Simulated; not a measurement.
# YbPd2Si2, PBE: a self-consistent calculation at fixed positions

Program: an electronic-structure code (development build), plane waves with its own PAW datasets. The cell is strained, with displaced atoms. It was generated, and needn't be a real material.

## Input

Lengths are in Å, energies in eV and positions fractional. Keys for the starting density, mixing and convergence are left out.

```yaml
crystal:
  lattice:
    - [-0.000373, 4.108594, -0.058579]
    - [3.933129, -0.000373, 0.035619]
    - [1.923444, 2.124718, -4.808253]
  atoms:
    - { symbol: Yb, position: [0.010668, 0.043665, 0.96484] }
    - { symbol: Pd, position: [0.779947, 0.252, 0.497039] }
    - { symbol: Pd, position: [0.220549, 0.661882, 0.517443] }
    - { symbol: Si, position: [0.363986, 0.334649, 0.312831] }
    - { symbol: Si, position: [0.589163, 0.646262, 0.810228] }
kpoints:
  mp_grid: { grid: [5, 5, 4], shift: [0.5, 0.0, 0.5] }
magnetization:
  spin_polarized: false
scf:
  occupations: { method: fermi_dirac }
  lower_state_search: "off"
hamiltonian:
  pseudopotentials: { kind: paw }
  xc: pbe
basis:
  ecutwfc: 420
```

## Result

- Free energy: -29013.4425 eV per cell, -5802.6885 eV per atom (its zero depends on the PAW datasets)
- Energy extrapolated to zero smearing: -29013.3611 eV per cell
- Valence electrons: 68
- k-points at the start of the run: 50
- Spin: not polarised

Electrons near each atom are the smooth valence density's integral over a sphere (radii in Å: Yb 1.40, Pd 1.40, Si 1.40). The spheres may overlap, only waves up to 11 Å⁻¹ are summed, and the values aren't ionic charges.

| Atom | Electrons |
|---|---|
| Yb 1 | 22.18 |
| Pd 2 | 17.93 |
| Pd 3 | 18.05 |
| Si 4 | 4.98 |
| Si 5 | 3.72 |

Long-wave Fourier components of the smooth valence density, as its integral over the cell times exp(-iG·r), in electrons:

| h k l | d, Å | Re | Im |
|---|---|---|---|
| 0 0 1 | 4.795 | -10.2 | 5.81 |
| 1 0 1 | 3.816 | 12.7 | 3.59 |
| 1 0 0 | 3.737 | 20.7 | -1.65 |
| 0 1 0 | 3.662 | 8.42 | -7.09 |
| 0 1 1 | 3.616 | 21.1 | 1.24 |
| 1 1 1 | 2.841 | -2.37 | -6.85 |
| 1 -1 0 | 2.840 | -4.05 | 9.47 |
| 1 0 2 | 2.559 | 15.7 | 4.75 |
| 0 1 -1 | 2.503 | 20.0 | -4.45 |
| 1 0 -1 | 2.488 | 9.60 | -3.96 |
| 1 -1 1 | 2.480 | 31.0 | -0.04 |
| 0 1 2 | 2.459 | 11.5 | 1.47 |
| 1 1 2 | 2.452 | 32.1 | 4.65 |
| 1 1 0 | 2.437 | 29.7 | -0.18 |

This state isn't known to be the ground state.
